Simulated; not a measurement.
# Dy2P2O8, r2SCAN +U: a self-consistent calculation at fixed positions

Program: an electronic-structure code (development build), plane waves with its own PAW datasets. The cell is a slab in vacuum. It was generated, and needn't be a real material.

## Input

Lengths are in Å, energies in eV and positions fractional. Keys for the starting density, mixing and convergence are left out.

```yaml
crystal:
  lattice:
    - [5.760879, 0.0, 0.0]
    - [-1.847506, 5.456625, 0.0]
    - [0.0, 0.0, 11.852571]
  atoms:
    - { symbol: Dy, position: [0.710277, 0.788649, 0.061191] }
    - { symbol: Dy, position: [0.858887, 0.604008, 0.345124] }
    - { symbol: P, position: [0.091777, 0.421436, 0.140669] }
    - { symbol: P, position: [0.46901, 0.005799, 0.231009] }
    - { symbol: O, position: [0.988887, 0.184805, 0.077195] }
    - { symbol: O, position: [0.624374, 0.84462, 0.254907] }
    - { symbol: O, position: [0.308549, 0.519413, 0.084115] }
    - { symbol: O, position: [0.434682, 0.048291, 0.120719] }
    - { symbol: O, position: [0.583157, 0.24162, 0.308299] }
    - { symbol: O, position: [0.077196, 0.3547, 0.272561] }
    - { symbol: O, position: [0.209354, 0.897113, 0.301806] }
    - { symbol: O, position: [0.91064, 0.569913, 0.132998] }
kpoints:
  mp_grid: { grid: [4, 4, 1], shift: [0.0, 0.0, 0.0] }
magnetization:
  spin_polarized: false
scf:
  occupations: { method: fermi_dirac }
hamiltonian:
  pseudopotentials: { kind: paw }
  xc: r2scan
  hubbard:
    projectors: all-electron-ortho-atomic
    sites: [{ species: Dy, l: f, u_eff: 4.11 }]
basis:
  ecutwfc: 500
```

## Result

- Free energy: -27299.0802 eV per cell, -2274.9234 eV per atom (its zero depends on the PAW datasets)
- Energy extrapolated to zero smearing: -27298.9388 eV per cell
- Valence electrons: 98
- k-points at the start of the run: 10
- Spin: not polarised

Electrons near each atom are the smooth valence density's integral over a sphere (radii in Å: Dy 1.40, P 1.39, O 0.95). The spheres may overlap, only waves up to 11 Å⁻¹ are summed, and the values aren't ionic charges.

| Atom | Electrons |
|---|---|
| Dy 1 | 17.76 |
| Dy 2 | 17.73 |
| P 3 | 10.59 |
| P 4 | 10.23 |
| O 5 | 5.95 |
| O 6 | 5.96 |
| O 7 | 6.12 |
| O 8 | 6.10 |
| O 9 | 5.85 |
| O 10 | 5.79 |
| O 11 | 5.78 |
| O 12 | 5.97 |

Eigenvalues of the Hubbard occupation matrices (for one spin):

- Dy 1 4f: 0.01 0.02 0.65 1.00 1.00 1.00 1.00
- Dy 2 4f: 0.01 0.01 0.63 1.00 1.00 1.00 1.00

Long-wave Fourier components of the smooth valence density, as its integral over the cell times exp(-iG·r), in electrons:

| h k l | d, Å | Re | Im |
|---|---|---|---|
| 0 0 1 | 11.853 | 24.2 | -68.8 |
| 0 0 2 | 5.926 | -12.5 | -12.2 |
| 0 1 0 | 5.457 | -7.18 | 18.3 |
| 1 0 0 | 5.457 | 6.61 | 20.7 |
| 0 1 1 | 4.957 | 15.5 | 11.6 |
| 0 1 -1 | 4.957 | -3.69 | 0.11 |
| 1 0 1 | 4.957 | 6.75 | -1.67 |
| 1 0 -1 | 4.957 | -16.1 | 8.82 |
| 1 -1 0 | 4.681 | 0.23 | -2.97 |
| 1 -1 1 | 4.354 | 3.35 | 29.3 |
| 1 -1 -1 | 4.354 | 19.2 | 15.6 |
| 0 1 2 | 4.014 | 1.51 | -2.00 |
| 0 1 -2 | 4.014 | 0.72 | 12.9 |
| 1 0 2 | 4.014 | -4.77 | 11.2 |

This state isn't known to be the ground state.
